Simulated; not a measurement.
# SO4Mg2, PBEsol: a self-consistent calculation at fixed positions

Program: an electronic-structure code (development build), plane waves with its own PAW datasets. The system is an isolated atom, molecule or cluster in a periodic box.

## Input

Lengths are in Å, energies in eV and positions fractional. Keys for the starting density, mixing and convergence are left out.

```yaml
crystal:
  lattice:
    - [17.060841, 0.0, 0.0]
    - [0.0, 17.060841, 0.0]
    - [0.0, 0.0, 17.060841]
  atoms:
    - { symbol: S, position: [0.5, 0.5, 0.5] }
    - { symbol: O, position: [0.5, 0.45381097, 0.429957089] }
    - { symbol: O, position: [0.5, 0.45381097, 0.570042911] }
    - { symbol: O, position: [0.569805861, 0.550594276, 0.5] }
    - { symbol: O, position: [0.430194139, 0.550594276, 0.5] }
    - { symbol: Mg, position: [0.5, 0.34019935, 0.593926555] }
    - { symbol: Mg, position: [0.5, 0.34019935, 0.406073445] }
kpoints:
  mp_grid: { grid: [1, 1, 1], shift: [0.0, 0.0, 0.0] }
magnetization:
  spin_polarized: false
scf:
  occupations: { method: gaussian, width: 0.0309 }
  lower_state_search: "off"
hamiltonian:
  pseudopotentials: { kind: paw }
  xc: pbesol
basis:
  ecutwfc: 420
```

## Result

- Free energy: -6947.0315 eV per cell, -992.4331 eV per atom (its zero depends on the PAW datasets)
- Energy extrapolated to zero smearing: -6947.0273 eV per cell
- Valence electrons: 50
- k-points at the start of the run: 1
- Spin: not polarised

Electrons near each atom are the smooth valence density's integral over a sphere (radii in Å: S 1.32, O 0.95, Mg 1.40). The spheres may overlap, only waves up to 11 Å⁻¹ are summed, and the values aren't ionic charges.

| Atom | Electrons |
|---|---|
| S 1 | 10.76 |
| O 2 | 6.03 |
| O 3 | 6.03 |
| O 4 | 5.88 |
| O 5 | 5.88 |
| Mg 6 | 8.83 |
| Mg 7 | 8.83 |

Long-wave Fourier components of the smooth valence density, as its integral over the cell times exp(-iG·r), in electrons:

| h k l | d, Å | Re | Im |
|---|---|---|---|
| 0 0 1 | 17.061 | -45.1 | 0.00 |
| 0 1 0 | 17.061 | -39.3 | -15.5 |
| 1 0 0 | 17.061 | -48.1 | 0.00 |
| 0 1 1 | 12.064 | 36.0 | 12.4 |
| 0 1 -1 | 12.064 | 36.0 | 12.4 |
| 1 0 1 | 12.064 | 43.2 | 0.00 |
| 1 0 -1 | 12.064 | 43.2 | 0.00 |
| 1 1 0 | 12.064 | 37.6 | 15.7 |
| 1 -1 0 | 12.064 | 37.6 | -15.7 |
| 1 1 1 | 9.850 | -34.4 | -12.6 |
| 1 1 -1 | 9.850 | -34.4 | -12.6 |
| 1 -1 1 | 9.850 | -34.4 | 12.6 |
| 1 -1 -1 | 9.850 | -34.4 | 12.6 |
| 0 0 2 | 8.530 | 32.1 | 0.00 |

This state isn't known to be the ground state.
